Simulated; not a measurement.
# Ca2Ni2In2H2, BLYP: a self-consistent calculation at fixed positions

Program: an electronic-structure code (development build), plane waves with its own PAW datasets. The cell is a known structure type with other elements put in, at an estimated volume. It was generated, and needn't be a real material.

## Input

Lengths are in Å, energies in eV and positions fractional. Keys for the starting density, mixing and convergence are left out.

```yaml
crystal:
  lattice:
    - [4.134137, 0.0, 0.0]
    - [0.0, 4.134137, 0.0]
    - [0.0, 0.0, 8.020877]
  atoms:
    - { symbol: Ca, position: [0.25, 0.25, 0.15473] }
    - { symbol: Ca, position: [0.75, 0.75, 0.84527] }
    - { symbol: Ni, position: [0.75, 0.25, 0.5] }
    - { symbol: Ni, position: [0.25, 0.75, 0.5] }
    - { symbol: In, position: [0.25, 0.25, 0.65441] }
    - { symbol: In, position: [0.75, 0.75, 0.34559] }
    - { symbol: H, position: [0.75, 0.25, 0.0] }
    - { symbol: H, position: [0.25, 0.75, 0.0] }
kpoints:
  mp_grid: { grid: [4, 4, 3], shift: [0.0, 0.0, 0.0] }
magnetization:
  spin_polarized: false
scf:
  occupations: { method: fermi_dirac }
  lower_state_search: "off"
hamiltonian:
  pseudopotentials: { kind: paw }
  xc: blyp
basis:
  ecutwfc: 420
```

## Result

- Free energy: -26603.2619 eV per cell, -3325.4077 eV per atom (its zero depends on the PAW datasets)
- Energy extrapolated to zero smearing: -26603.2089 eV per cell
- Valence electrons: 84
- k-points at the start of the run: 12
- Spin: not polarised

Electrons near each atom are the smooth valence density's integral over a sphere (radii in Å: Ca 1.40, Ni 1.38, In 1.40, H 0.66). The spheres may overlap, only waves up to 11 Å⁻¹ are summed, and the values aren't ionic charges.

| Atom | Electrons |
|---|---|
| Ca 1 | 8.42 |
| Ca 2 | 8.42 |
| Ni 3 | 17.85 |
| Ni 4 | 17.85 |
| In 5 | 11.85 |
| In 6 | 11.85 |
| H 7 | 0.66 |
| H 8 | 0.66 |

Long-wave Fourier components of the smooth valence density, as its integral over the cell times exp(-iG·r), in electrons:

| h k l | d, Å | Re | Im |
|---|---|---|---|
| 0 0 1 | 8.021 | -35.9 | 0.00 |
| 0 0 2 | 4.010 | 20.6 | 0.00 |
| 0 1 1 | 3.675 | 3.86 | 0.00 |
| 0 1 -1 | 3.675 | -3.86 | 0.00 |
| 1 0 1 | 3.675 | 3.86 | 0.00 |
| 1 0 -1 | 3.675 | -3.86 | 0.00 |
| 1 1 0 | 2.923 | 2.84 | 0.00 |
| 1 -1 0 | 2.923 | -2.84 | 0.00 |
| 0 1 2 | 2.878 | -23.6 | 0.00 |
| 0 1 -2 | 2.878 | 23.6 | 0.00 |
| 1 0 2 | 2.878 | -23.6 | 0.00 |
| 1 0 -2 | 2.878 | 23.6 | 0.00 |
| 1 1 1 | 2.747 | -22.6 | 0.00 |
| 1 1 -1 | 2.747 | -22.6 | 0.00 |

This state isn't known to be the ground state.
